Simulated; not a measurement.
# Ag2Se4Al2, r2SCAN: a self-consistent calculation at fixed positions

Program: an electronic-structure code (development build), plane waves with its own PAW datasets. The cell is strained, with displaced atoms. It was generated, and needn't be a real material.

## Input

Lengths are in Å, energies in eV and positions fractional. Keys for the starting density, mixing and convergence are left out.

```yaml
crystal:
  lattice:
    - [-0.07334, 5.702495, 0.064645]
    - [5.749826, -0.07334, 0.115039]
    - [2.734426, 2.756238, -5.168428]
  atoms:
    - { symbol: Ag, position: [0.997387, 0.989568, 0.003447] }
    - { symbol: Ag, position: [0.745862, 0.245941, 0.517466] }
    - { symbol: Se, position: [0.37079, 0.400904, 0.762094] }
    - { symbol: Se, position: [0.622322, 0.129091, 0.23715] }
    - { symbol: Se, position: [0.878503, 0.848974, 0.741517] }
    - { symbol: Se, position: [0.148731, 0.629323, 0.252816] }
    - { symbol: Al, position: [0.489621, 0.514027, 0.004965] }
    - { symbol: Al, position: [0.253402, 0.742855, 0.510496] }
kpoints:
  mp_grid: { grid: [4, 4, 4], shift: [0.0, 0.0, 0.5] }
magnetization:
  spin_polarized: false
scf:
  occupations: { method: fermi_dirac }
  lower_state_search: "off"
hamiltonian:
  pseudopotentials: { kind: paw }
  xc: r2scan
basis:
  ecutwfc: 500
```

## Result

- Free energy: -38206.0268 eV per cell, -4775.7533 eV per atom (its zero depends on the PAW datasets)
- Energy extrapolated to zero smearing: -38206.0268 eV per cell
- Valence electrons: 108
- k-points at the start of the run: 32
- Spin: not polarised

Electrons near each atom are the smooth valence density's integral over a sphere (radii in Å: Ag 1.40, Se 1.40, Al 1.40). The spheres may overlap, only waves up to 11 Å⁻¹ are summed, and the values aren't ionic charges.

| Atom | Electrons |
|---|---|
| Ag 1 | 18.31 |
| Ag 2 | 18.26 |
| Se 3 | 15.42 |
| Se 4 | 15.32 |
| Se 5 | 15.42 |
| Se 6 | 15.42 |
| Al 7 | 2.48 |
| Al 8 | 2.44 |

Long-wave Fourier components of the smooth valence density, as the integral over the cell of the density times exp(-iG·r), in electrons:

| h k l | d, Å | Re | Im |
|---|---|---|---|
| 0 0 1 | 5.254 | 1.29 | 1.48 |
| 0 1 0 | 5.128 | 11.9 | -10.3 |
| 1 0 0 | 5.060 | 13.0 | 12.9 |
| 1 0 1 | 4.962 | 10.1 | -12.8 |
| 0 1 1 | 4.958 | 12.5 | 10.1 |
| 1 -1 0 | 4.101 | -0.38 | 0.56 |
| 1 1 1 | 3.994 | 0.25 | 0.44 |
| 1 -1 1 | 3.252 | 28.2 | 43.2 |
| 1 1 0 | 3.250 | 29.9 | 47.4 |
| 1 -1 -1 | 3.214 | 26.2 | -43.7 |
| 1 1 2 | 3.114 | 25.7 | -45.3 |
| 0 1 -1 | 3.046 | 12.9 | 14.2 |
| 1 0 -1 | 3.016 | 13.1 | -13.7 |
| 1 0 2 | 2.954 | 18.8 | 12.7 |

This state isn't known to be the ground state.
